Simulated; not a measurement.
# FeBa7O8, r2SCAN +U: a self-consistent calculation at fixed positions

Program: an electronic-structure code (development build), plane waves with its own PAW datasets. The cell is a crystal's, with a point defect. It was generated, and needn't be a real material.

## Input

Lengths are in Å, energies in eV and positions fractional. Keys for the starting density, mixing and convergence are left out.

```yaml
crystal:
  lattice:
    - [0.0, 5.51306702, 5.51306702]
    - [5.51306702, 0.0, 5.51306702]
    - [5.51306702, 5.51306702, 0.0]
  atoms:
    - { symbol: Fe, position: [0.0, 0.0, 0.0], spin: 4.0 }
    - { symbol: Ba, position: [0.0, 0.0, 0.5] }
    - { symbol: Ba, position: [0.0, 0.5, 0.0] }
    - { symbol: Ba, position: [0.0, 0.5, 0.5] }
    - { symbol: Ba, position: [0.5, 0.0, 0.0] }
    - { symbol: Ba, position: [0.5, 0.0, 0.5] }
    - { symbol: Ba, position: [0.5, 0.5, 0.0] }
    - { symbol: Ba, position: [0.5, 0.5, 0.5] }
    - { symbol: O, position: [0.25, 0.25, 0.25] }
    - { symbol: O, position: [0.25, 0.25, 0.75] }
    - { symbol: O, position: [0.25, 0.75, 0.25] }
    - { symbol: O, position: [0.25, 0.75, 0.75] }
    - { symbol: O, position: [0.75, 0.25, 0.25] }
    - { symbol: O, position: [0.75, 0.25, 0.75] }
    - { symbol: O, position: [0.75, 0.75, 0.25] }
    - { symbol: O, position: [0.75, 0.75, 0.75] }
kpoints:
  mp_grid: { grid: [3, 3, 3], shift: [0.0, 0.0, 0.0] }
magnetization:
  spin_polarized: true
scf:
  occupations: { method: fermi_dirac }
hamiltonian:
  pseudopotentials: { kind: paw }
  xc: r2scan
  hubbard:
    projectors: all-electron-ortho-atomic
    sites: [{ species: Fe, l: d, u_eff: 4.89 }]
basis:
  ecutwfc: 500
```

## Result

- Free energy: -50802.5395 eV per cell, -3175.1587 eV per atom (its zero depends on the PAW datasets)
- Energy extrapolated to zero smearing: -50802.5395 eV per cell
- Valence electrons: 134
- k-points at the start of the run: 14 (the crystal's symmetry wasn't imposed)
- Spin: collinear
- Total spin moment of the cell: about 4.0 μB

Electrons near each atom are the smooth valence density's integral over a sphere (radii in Å: Fe 1.40, Ba 1.40, O 0.95). The spheres may overlap, only waves up to 11 Å⁻¹ are summed, and the values aren't ionic charges. The spin moments are the program's own, from other spheres that don't overlap.

| Atom | Electrons | Spin moment, μB |
|---|---|---|
| Fe 1 | 14.40 | 3.84 |
| Ba 2 | 7.41 | 0.00 |
| Ba 3 | 7.41 | 0.00 |
| Ba 4 | 7.41 | 0.00 |
| Ba 5 | 7.41 | 0.00 |
| Ba 6 | 7.41 | 0.00 |
| Ba 7 | 7.41 | 0.00 |
| Ba 8 | 7.40 | 0.00 |
| O 9 | 5.62 | 0.00 |
| O 10 | 5.58 | 0.00 |
| O 11 | 5.58 | 0.00 |
| O 12 | 5.58 | 0.01 |
| O 13 | 5.58 | 0.01 |
| O 14 | 5.58 | 0.00 |
| O 15 | 5.58 | 0.00 |
| O 16 | 5.62 | 0.00 |

Eigenvalues of the Hubbard occupation matrices (spin up; spin down):

- Fe 1 3d: 1.00 1.00 1.00 1.00 1.00; 0.01 0.01 0.04 0.07 1.00

Long-wave Fourier components of the smooth valence density, as its integral over the cell times exp(-iG·r), in electrons:

| h k l | d, Å | Re | Im |
|---|---|---|---|
| 0 0 1 | 6.366 | 6.90 | 0.00 |
| 0 1 0 | 6.366 | 6.90 | 0.00 |
| 1 0 0 | 6.366 | 6.90 | 0.00 |
| 1 1 1 | 6.366 | 6.90 | 0.00 |
| 0 1 1 | 5.513 | 6.98 | 0.00 |
| 1 0 1 | 5.513 | 6.91 | 0.00 |
| 1 1 0 | 5.513 | 6.91 | 0.00 |
| 0 1 -1 | 3.898 | 7.47 | 0.00 |
| 1 0 -1 | 3.898 | 7.52 | 0.00 |
| 1 1 2 | 3.898 | 7.52 | 0.00 |
| 1 -1 0 | 3.898 | 7.52 | 0.00 |
| 1 2 1 | 3.898 | 7.52 | 0.00 |
| 2 1 1 | 3.898 | 7.47 | 0.00 |
| 0 1 2 | 3.325 | 7.71 | 0.00 |

This state isn't known to be the ground state.
